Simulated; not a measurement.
# Er2Os4, a composed functional: a self-consistent calculation at fixed positions

Program: an electronic-structure code (development build), plane waves with its own PAW datasets. The cell is a known structure type with other elements put in, at an estimated volume. It was generated, and needn't be a real material.

## Input

Lengths are in Å, energies in eV and positions fractional. Keys for the starting density, mixing and convergence are left out.

```yaml
crystal:
  lattice:
    - [0.0, 3.811647, 3.811647]
    - [3.811647, 0.0, 3.811647]
    - [3.811647, 3.811647, 0.0]
  atoms:
    - { symbol: Er, position: [0.0, 0.0, 0.0] }
    - { symbol: Er, position: [0.25, 0.25, 0.25] }
    - { symbol: Os, position: [0.625, 0.625, 0.625] }
    - { symbol: Os, position: [0.125, 0.625, 0.625] }
    - { symbol: Os, position: [0.625, 0.625, 0.125] }
    - { symbol: Os, position: [0.625, 0.125, 0.625] }
kpoints:
  mp_grid: { grid: [4, 4, 4], shift: [0.0, 0.0, 0.0] }
magnetization:
  spin_polarized: false
scf:
  occupations: { method: fermi_dirac }
  lower_state_search: standard
hamiltonian:
  pseudopotentials: { kind: paw }
  xc: { exchange: r2scan, correlation: pbe }
basis:
  ecutwfc: 500
```

## Result

- Free energy: -69772.0722 eV per cell, -11628.6787 eV per atom (its zero depends on the PAW datasets)
- Energy extrapolated to zero smearing: -69771.6742 eV per cell
- Valence electrons: 108
- k-points at the start of the run: 36 (the crystal's symmetry wasn't imposed)
- Spin: not polarised

Electrons near each atom are the smooth valence density's integral over a sphere (radii in Å: Er 1.40, Os 1.40). The spheres may overlap, only waves up to 11 Å⁻¹ are summed, and the values aren't ionic charges.

| Atom | Electrons |
|---|---|
| Er 1 | 20.02 |
| Er 2 | 20.02 |
| Os 3 | 14.92 |
| Os 4 | 14.92 |
| Os 5 | 14.92 |
| Os 6 | 14.92 |

Long-wave Fourier components of the smooth valence density, as the integral over the cell of the density times exp(-iG·r), in electrons:

| h k l | d, Å | Re | Im |
|---|---|---|---|
| 0 1 0 | 4.401 | 0.49 | -0.49 |
| 1 0 0 | 4.401 | 0.49 | -0.49 |
| 0 0 1 | 4.401 | 0.49 | -0.49 |
| 1 1 1 | 4.401 | 0.49 | 0.49 |
| 1 -1 0 | 2.695 | 26.8 | 0.00 |
| 1 2 1 | 2.695 | 26.8 | 0.00 |
| 2 1 1 | 2.695 | 26.8 | 0.00 |
| 0 1 -1 | 2.695 | 26.8 | 0.00 |
| 1 0 -1 | 2.695 | 26.8 | 0.00 |
| 1 1 2 | 2.695 | 26.8 | 0.00 |
| 0 2 1 | 2.299 | 20.9 | 20.9 |
| 1 1 -1 | 2.299 | 20.9 | -20.9 |
| 1 2 0 | 2.299 | 20.9 | 20.9 |
| 1 -1 1 | 2.299 | 20.9 | -20.9 |

This state isn't known to be the ground state. Spin polarisation was switched off, and a magnetic state may lie much lower.
